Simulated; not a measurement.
# S4Hg3TaB3N6LiSr4, PBE: a self-consistent calculation at fixed positions

Program: an electronic-structure code (development build), plane waves with its own PAW datasets. The cell is a stack of two films. It was generated, and needn't be a real material.

## Input

Lengths are in Å, energies in eV and positions fractional. Keys for the starting density, mixing and convergence are left out.

```yaml
crystal:
  lattice:
    - [6.574422, -0.000427, -0.003522]
    - [-2.191071, -6.196857, -0.008975]
    - [-0.006145, 0.01878, 11.477601]
  atoms:
    - { symbol: S, position: [0.330004, 0.781044, 0.365526] }
    - { symbol: S, position: [0.131292, 0.234741, 0.20178] }
    - { symbol: S, position: [0.340463, 0.78852, 0.037313] }
    - { symbol: S, position: [0.776627, 0.588646, 0.209103] }
    - { symbol: Hg, position: [0.38676, 0.361451, 0.441118] }
    - { symbol: Hg, position: [0.885541, 0.854586, 0.431882] }
    - { symbol: Hg, position: [0.641, 0.107233, 0.20152] }
    - { symbol: Ta, position: [0.148353, 0.610733, 0.203148] }
    - { symbol: B, position: [0.534133, 0.572847, 0.929073] }
    - { symbol: B, position: [0.310216, 0.823094, 0.706591] }
    - { symbol: B, position: [0.046009, 0.065639, 0.93618] }
    - { symbol: "N", position: [0.619257, 0.478716, 0.84388] }
    - { symbol: "N", position: [0.099102, 0.628597, 0.701449] }
    - { symbol: "N", position: [0.949893, 0.160278, 0.562133] }
    - { symbol: "N", position: [0.481368, 0.003154, 0.701815] }
    - { symbol: "N", position: [0.969291, 0.172017, 0.858109] }
    - { symbol: "N", position: [0.638841, 0.482962, 0.5583] }
    - { symbol: Li, position: [0.804902, 0.331591, 0.715685] }
    - { symbol: Sr, position: [0.053958, 0.572098, 0.930482] }
    - { symbol: Sr, position: [0.293579, 0.315915, 0.708534] }
    - { symbol: Sr, position: [0.805628, 0.822995, 0.705341] }
    - { symbol: Sr, position: [0.553355, 0.089987, 0.935681] }
kpoints:
  mp_grid: { grid: [3, 3, 2], shift: [0.0, 0.0, 0.5] }
magnetization:
  spin_polarized: false
scf:
  occupations: { method: fermi_dirac }
  lower_state_search: "off"
hamiltonian:
  pseudopotentials: { kind: paw }
  xc: pbe
basis:
  ecutwfc: 420
```

## Result

- Free energy: -72133.8305 eV per cell, -3278.8105 eV per atom (its zero depends on the PAW datasets)
- Energy extrapolated to zero smearing: -72133.6102 eV per cell
- Valence electrons: 179
- k-points at the start of the run: 9
- Spin: not polarised

Electrons near each atom are the smooth valence density's integral over a sphere (radii in Å: S 1.32, Hg 1.40, Ta 1.40, B 1.15, N 1.02, Li 1.40, Sr 1.40). The spheres may overlap, only waves up to 11 Å⁻¹ are summed, and the values aren't ionic charges.

| Atom | Electrons |
|---|---|
| S 1 | 5.27 |
| S 2 | 5.15 |
| S 3 | 5.73 |
| S 4 | 5.20 |
| Hg 5 | 18.51 |
| Hg 6 | 18.37 |
| Hg 7 | 18.50 |
| Ta 8 | 11.25 |
| B 9 | 3.18 |
| B 10 | 3.83 |
| B 11 | 3.32 |
| N 12 | 4.99 |
| N 13 | 4.78 |
| N 14 | 4.35 |
| N 15 | 4.99 |
| N 16 | 5.05 |
| N 17 | 4.48 |
| Li 18 | 2.71 |
| Sr 19 | 8.31 |
| Sr 20 | 8.09 |
| Sr 21 | 8.07 |
| Sr 22 | 8.25 |

Long-wave Fourier components of the smooth valence density, as its integral over the cell times exp(-iG·r), in electrons:

| h k l | d, Å | Re | Im |
|---|---|---|---|
| 0 0 1 | 11.477 | -11.8 | -7.36 |
| 1 0 0 | 6.199 | -3.37 | 3.42 |
| 0 1 0 | 6.197 | 0.13 | -3.06 |
| 0 0 2 | 5.739 | -10.9 | 8.29 |
| 0 1 -1 | 5.460 | 0.30 | 3.50 |
| 1 0 -1 | 5.459 | -2.05 | -4.32 |
| 1 0 1 | 5.449 | -0.37 | 2.63 |
| 0 1 1 | 5.446 | 4.26 | -6.30 |
| 1 -1 0 | 5.367 | 2.20 | 0.91 |
| 1 -1 1 | 4.864 | -43.4 | 18.3 |
| 1 -1 -1 | 4.860 | -49.9 | -6.25 |
| 0 1 -2 | 4.218 | 0.37 | 5.98 |
| 1 0 -2 | 4.215 | -3.07 | -5.56 |
| 1 0 2 | 4.207 | 1.96 | -2.68 |

This state isn't known to be the ground state.
